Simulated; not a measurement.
# CMn, PBE: a self-consistent calculation at fixed positions

Program: an electronic-structure code (development build), plane waves with its own PAW datasets. The cell is a known structure type with other elements put in, then strained and with its atoms displaced. It was generated, and needn't be a real material.

## Input

Lengths are in Å, energies in eV and positions fractional. Keys for the starting density, mixing and convergence are left out.

```yaml
crystal:
  lattice:
    - [0.014308, 2.346755, 2.347011]
    - [2.333324, -0.006363, 2.367683]
    - [2.317587, 2.351689, 0.009374]
  atoms:
    - { symbol: C, position: [0.003245, 0.001555, 0.974924] }
    - { symbol: Mn, position: [0.195572, 0.315726, 0.260042] }
kpoints:
  mp_grid: { grid: [7, 7, 7], shift: [0.5, 0.5, 0.5] }
magnetization:
  spin_polarized: true
scf:
  occupations: { method: cold, width: 0.055 }
hamiltonian:
  pseudopotentials: { kind: paw }
  xc: pbe
basis:
  ecutwfc: 420
```

## Result

- Free energy: -4148.2926 eV per cell, -2074.1463 eV per atom (its zero depends on the PAW datasets)
- Energy extrapolated to zero smearing: -4148.2926 eV per cell
- Valence electrons: 19
- k-points at the start of the run: 172
- Spin: collinear
- Total spin moment of the cell: about 2.2 μB

Electrons near each atom are the smooth valence density's integral over a sphere (radii in Å: C 1.06, Mn 1.40). The spheres may overlap, only waves up to 11 Å⁻¹ are summed, and the values aren't ionic charges. The spin moments are the program's own, from other spheres that don't overlap.

| Atom | Electrons | Spin moment, μB |
|---|---|---|
| C 1 | 3.76 | -0.26 |
| Mn 2 | 14.81 | 2.16 |

Long-wave Fourier components of the smooth valence density, as its integral over the cell times exp(-iG·r), in electrons:

| h k l | d, Å | Re | Im |
|---|---|---|---|
| 0 1 0 | 2.720 | -1.79 | -8.84 |
| 1 1 1 | 2.710 | 3.37 | 9.83 |
| 0 0 1 | 2.695 | 1.43 | -9.25 |
| 1 0 0 | 2.688 | 5.30 | -9.09 |
| 1 1 0 | 2.353 | -7.00 | 0.57 |
| 1 0 1 | 2.352 | -6.70 | -2.17 |
| 0 1 1 | 2.318 | -6.03 | 4.21 |
| 0 1 -1 | 1.667 | 6.28 | -2.16 |
| 1 2 1 | 1.662 | 5.80 | -3.04 |
| 2 1 1 | 1.659 | 6.62 | 1.32 |
| 1 -1 0 | 1.652 | 5.01 | 4.08 |
| 1 1 2 | 1.651 | 6.50 | -0.97 |
| 1 0 -1 | 1.641 | 6.10 | 2.21 |
| 1 2 0 | 1.424 | 2.46 | 4.23 |

This state isn't known to be the ground state.
